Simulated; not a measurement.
# Br2CaZn2, PBE: a self-consistent calculation at fixed positions

Program: an electronic-structure code (development build), plane waves with its own PAW datasets. The cell is a known structure type with other elements put in, at an estimated volume. It was generated, and needn't be a real material.

## Input

Lengths are in Å, energies in eV and positions fractional. Keys for the starting density, mixing and convergence are left out.

```yaml
crystal:
  lattice:
    - [4.413978, 0.0, 0.0]
    - [-2.206989, 3.82262, 0.0]
    - [0.0, 0.0, 7.434404]
  atoms:
    - { symbol: Br, position: [0.3333, 0.6667, 0.2583] }
    - { symbol: Br, position: [0.6667, 0.3333, 0.7417] }
    - { symbol: Ca, position: [0.0, 0.0, 0.0] }
    - { symbol: Zn, position: [0.3333, 0.6667, 0.6303] }
    - { symbol: Zn, position: [0.6667, 0.3333, 0.3697] }
kpoints:
  mp_grid: { grid: [5, 5, 3], shift: [0.0, 0.0, 0.5] }
magnetization:
  spin_polarized: false
scf:
  occupations: { method: fermi_dirac }
  lower_state_search: "off"
hamiltonian:
  pseudopotentials: { kind: paw }
  xc: pbe
basis:
  ecutwfc: 420
```

## Result

- Free energy: -14021.7236 eV per cell, -2804.3447 eV per atom (its zero depends on the PAW datasets)
- Energy extrapolated to zero smearing: -14021.6868 eV per cell
- Valence electrons: 48
- k-points at the start of the run: 24
- Spin: not polarised

Electrons near each atom are the smooth valence density's integral over a sphere (radii in Å: Br 1.40, Ca 1.40, Zn 1.40). The spheres may overlap, only waves up to 11 Å⁻¹ are summed, and the values aren't ionic charges.

| Atom | Electrons |
|---|---|
| Br 1 | 6.12 |
| Br 2 | 6.12 |
| Ca 3 | 8.35 |
| Zn 4 | 11.15 |
| Zn 5 | 11.15 |

Long-wave Fourier components of the smooth valence density, as its integral over the cell times exp(-iG·r), in electrons:

| h k l | d, Å | Re | Im |
|---|---|---|---|
| 0 0 1 | 7.434 | -7.21 | 0.00 |
| 0 1 0 | 3.823 | -6.91 | 0.00 |
| 1 0 0 | 3.823 | -6.91 | 0.00 |
| 1 -1 0 | 3.823 | -6.93 | 0.00 |
| 0 0 2 | 3.717 | -2.57 | 0.00 |
| 0 1 1 | 3.400 | 7.01 | 0.00 |
| 0 1 -1 | 3.400 | 17.8 | 0.00 |
| 1 0 1 | 3.400 | 17.8 | 0.00 |
| 1 0 -1 | 3.400 | 7.01 | 0.00 |
| 1 -1 1 | 3.400 | 7.01 | 0.00 |
| 1 -1 -1 | 3.400 | 17.8 | 0.00 |
| 0 1 2 | 2.665 | 21.1 | 0.00 |
| 0 1 -2 | 2.665 | -5.51 | 0.00 |
| 1 0 2 | 2.665 | -5.51 | 0.00 |

This state isn't known to be the ground state.
